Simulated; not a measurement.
# S2ClRb, a composed functional: a self-consistent calculation at fixed positions

Program: an electronic-structure code (development build), plane waves with its own PAW datasets. The cell is a known structure type with other elements put in, at an estimated volume. It was generated, and needn't be a real material.

## Input

Lengths are in Å, energies in eV and positions fractional. Keys for the starting density, mixing and convergence are left out.

```yaml
crystal:
  lattice:
    - [4.047575, 0.0, 0.0]
    - [-2.023788, 3.505303, 0.0]
    - [-2.023788, 1.168434, 7.525013]
  atoms:
    - { symbol: S, position: [0.23314, 0.76686, 0.69942] }
    - { symbol: S, position: [0.76686, 0.23314, 0.30058] }
    - { symbol: Cl, position: [0.5, 0.5, 0.5] }
    - { symbol: Rb, position: [0.0, 0.0, 0.0] }
kpoints:
  mp_grid: { grid: [5, 5, 3], shift: [0.0, 0.0, 0.0] }
magnetization:
  spin_polarized: false
scf:
  occupations: { method: fermi_dirac }
  lower_state_search: "off"
hamiltonian:
  pseudopotentials: { kind: paw }
  xc: { exchange: r2scan, correlation: pbesol }
basis:
  ecutwfc: 500
```

## Result

- Free energy: -6186.1682 eV per cell, -1546.5421 eV per atom (its zero depends on the PAW datasets)
- Energy extrapolated to zero smearing: -6186.0565 eV per cell
- Valence electrons: 28
- k-points at the start of the run: 24
- Spin: not polarised

Electrons near each atom are the smooth valence density's integral over a sphere (radii in Å: S 1.32, Cl 1.28, Rb 1.40). The spheres may overlap, only waves up to 11 Å⁻¹ are summed, and the values aren't ionic charges.

| Atom | Electrons |
|---|---|
| S 1 | 4.99 |
| S 2 | 4.99 |
| Cl 3 | 5.91 |
| Rb 4 | 7.50 |

Long-wave Fourier components of the smooth valence density, as its integral over the cell times exp(-iG·r), in electrons:

| h k l | d, Å | Re | Im |
|---|---|---|---|
| 0 0 1 | 7.525 | -1.91 | 0.00 |
| 0 0 2 | 3.763 | 3.86 | 0.00 |
| 0 1 0 | 3.464 | 1.57 | 0.00 |
| 1 0 0 | 3.464 | 1.57 | 0.00 |
| 1 -1 -1 | 3.464 | 1.57 | 0.00 |
| 0 1 1 | 3.348 | 2.63 | 0.00 |
| 1 0 -1 | 3.348 | 2.63 | 0.00 |
| 1 -1 0 | 3.348 | 2.63 | 0.00 |
| 0 1 -1 | 2.978 | 12.1 | 0.00 |
| 1 0 1 | 2.978 | 12.1 | 0.00 |
| 1 -1 -2 | 2.978 | 12.1 | 0.00 |
| 0 1 2 | 2.769 | 2.89 | 0.00 |
| 1 0 -2 | 2.769 | 2.89 | 0.00 |
| 1 -1 1 | 2.769 | 2.89 | 0.00 |

This state isn't known to be the ground state.
